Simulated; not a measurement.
# Zr2B2, a composed functional: a self-consistent calculation at fixed positions

Program: an electronic-structure code (development build), plane waves with its own PAW datasets. The cell is a known structure type with other elements put in, at an estimated volume. It was generated, and needn't be a real material.

## Input

Lengths are in Å, energies in eV and positions fractional. Keys for the starting density, mixing and convergence are left out.

```yaml
crystal:
  lattice:
    - [3.433484, 0.0, 0.0]
    - [1.716742, -4.523095, 0.0]
    - [0.0, 0.0, -3.418889]
  atoms:
    - { symbol: Zr, position: [0.6456, 0.7088, 0.75] }
    - { symbol: Zr, position: [0.3544, 0.2912, 0.25] }
    - { symbol: B, position: [0.9224, 0.1552, 0.75] }
    - { symbol: B, position: [0.0776, 0.8448, 0.25] }
kpoints:
  mp_grid: { grid: [6, 4, 5], shift: [0.0, 0.5, 0.5] }
magnetization:
  spin_polarized: false
scf:
  occupations: { method: fermi_dirac }
  lower_state_search: "off"
hamiltonian:
  pseudopotentials: { kind: paw }
  xc: { exchange: rpw86, correlation: lda }
basis:
  ecutwfc: 420
```

## Result

- Free energy: -8861.5327 eV per cell, -2215.3832 eV per atom (its zero depends on the PAW datasets)
- Energy extrapolated to zero smearing: -8861.4899 eV per cell
- Valence electrons: 30
- k-points at the start of the run: 36
- Spin: not polarised

Electrons near each atom are the smooth valence density's integral over a sphere (radii in Å: Zr 1.40, B 1.15). The spheres may overlap, only waves up to 11 Å⁻¹ are summed, and the values aren't ionic charges.

| Atom | Electrons |
|---|---|
| Zr 1 | 10.27 |
| Zr 2 | 10.27 |
| B 3 | 2.90 |
| B 4 | 2.90 |

Long-wave Fourier components of the smooth valence density, as the integral over the cell of the density times exp(-iG·r), in electrons:

| h k l | d, Å | Re | Im |
|---|---|---|---|
| 0 1 0 | 4.523 | -1.95 | 0.00 |
| 1 0 0 | 3.210 | -5.05 | 0.00 |
| 1 1 0 | 3.210 | -5.05 | 0.00 |
| 0 1 1 | 2.727 | -8.04 | 0.00 |
| 0 1 -1 | 2.727 | 8.04 | 0.00 |
| 1 0 1 | 2.340 | -7.54 | 0.00 |
| 1 0 -1 | 2.340 | 7.54 | 0.00 |
| 1 1 1 | 2.340 | 7.54 | 0.00 |
| 1 1 -1 | 2.340 | -7.54 | 0.00 |
| 1 2 0 | 2.266 | 7.43 | 0.00 |
| 1 -1 0 | 2.266 | 7.43 | 0.00 |
| 0 2 0 | 2.261 | -7.73 | 0.00 |
| 1 2 1 | 1.889 | 2.95 | 0.00 |
| 1 2 -1 | 1.889 | -2.95 | 0.00 |

This state isn't known to be the ground state.
